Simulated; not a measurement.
# Zn2GaCuS4Cd, r2SCAN: a self-consistent calculation at fixed positions

Program: an electronic-structure code (development build), plane waves with its own PAW datasets. The cell is a crystal's, with a point defect. It was generated, and needn't be a real material.

## Input

Lengths are in Å, energies in eV and positions fractional. Keys for the starting density, mixing and convergence are left out.

```yaml
crystal:
  lattice:
    - [-0.075809, 5.677153, -0.104638]
    - [5.670422, -0.075809, 0.13598]
    - [2.663075, 2.903964, -5.642945]
  atoms:
    - { symbol: Zn, position: [0.754442, 0.254766, 0.505437] }
    - { symbol: Zn, position: [0.247106, 0.737685, 0.524339] }
    - { symbol: Ga, position: [0.000324, 0.022316, 9.6e-05] }
    - { symbol: Cu, position: [0.530343, 0.513709, 0.004422] }
    - { symbol: S, position: [0.635795, 0.653853, 0.232186] }
    - { symbol: S, position: [0.379917, 0.887828, 0.758261] }
    - { symbol: S, position: [0.120539, 0.127918, 0.261033] }
    - { symbol: S, position: [0.885535, 0.378622, 0.742462] }
    - { symbol: Cd, position: [0.481653, 0.999008, 0.977679] }
kpoints:
  mp_grid: { grid: [4, 4, 3], shift: [0.0, 0.5, 0.0] }
magnetization:
  spin_polarized: false
scf:
  occupations: { method: fermi_dirac, width: 0.0419 }
  lower_state_search: "off"
hamiltonian:
  pseudopotentials: { kind: paw }
  xc: r2scan
basis:
  ecutwfc: 500
```

## Result

- Free energy: -28964.9258 eV per cell, -3218.3251 eV per atom (its zero depends on the PAW datasets)
- Energy extrapolated to zero smearing: -28964.9166 eV per cell
- Valence electrons: 100
- k-points at the start of the run: 24
- Spin: not polarised

Electrons near each atom are the smooth valence density's integral over a sphere (radii in Å: Zn 1.40, Ga 1.40, Cu 1.40, S 1.32, Cd 1.40). The spheres may overlap, only waves up to 11 Å⁻¹ are summed, and the values aren't ionic charges.

| Atom | Electrons |
|---|---|
| Zn 1 | 11.25 |
| Zn 2 | 11.16 |
| Ga 3 | 12.12 |
| Cu 4 | 18.47 |
| S 5 | 5.43 |
| S 6 | 5.69 |
| S 7 | 5.41 |
| S 8 | 5.46 |
| Cd 9 | 19.29 |

Long-wave Fourier components of the smooth valence density, as its integral over the cell times exp(-iG·r), in electrons:

| h k l | d, Å | Re | Im |
|---|---|---|---|
| 0 0 1 | 5.651 | 25.4 | 3.94 |
| 0 1 0 | 5.162 | 10.7 | 0.25 |
| 1 0 1 | 5.144 | -21.9 | -0.62 |
| 1 0 0 | 4.999 | -21.6 | 1.45 |
| 0 1 1 | 4.971 | 11.1 | 3.39 |
| 1 -1 0 | 4.060 | -8.39 | -0.84 |
| 1 1 1 | 3.958 | -8.47 | -8.98 |
| 1 -1 1 | 3.394 | 29.0 | -19.1 |
| 1 1 0 | 3.254 | 25.9 | -18.8 |
| 1 1 2 | 3.230 | 28.8 | -2.92 |
| 1 -1 -1 | 3.208 | 27.2 | 13.5 |
| 0 1 -1 | 3.207 | 9.57 | -1.24 |
| 1 0 2 | 3.191 | -18.8 | -1.24 |
| 1 0 -1 | 3.088 | -21.2 | 2.92 |

This state isn't known to be the ground state.
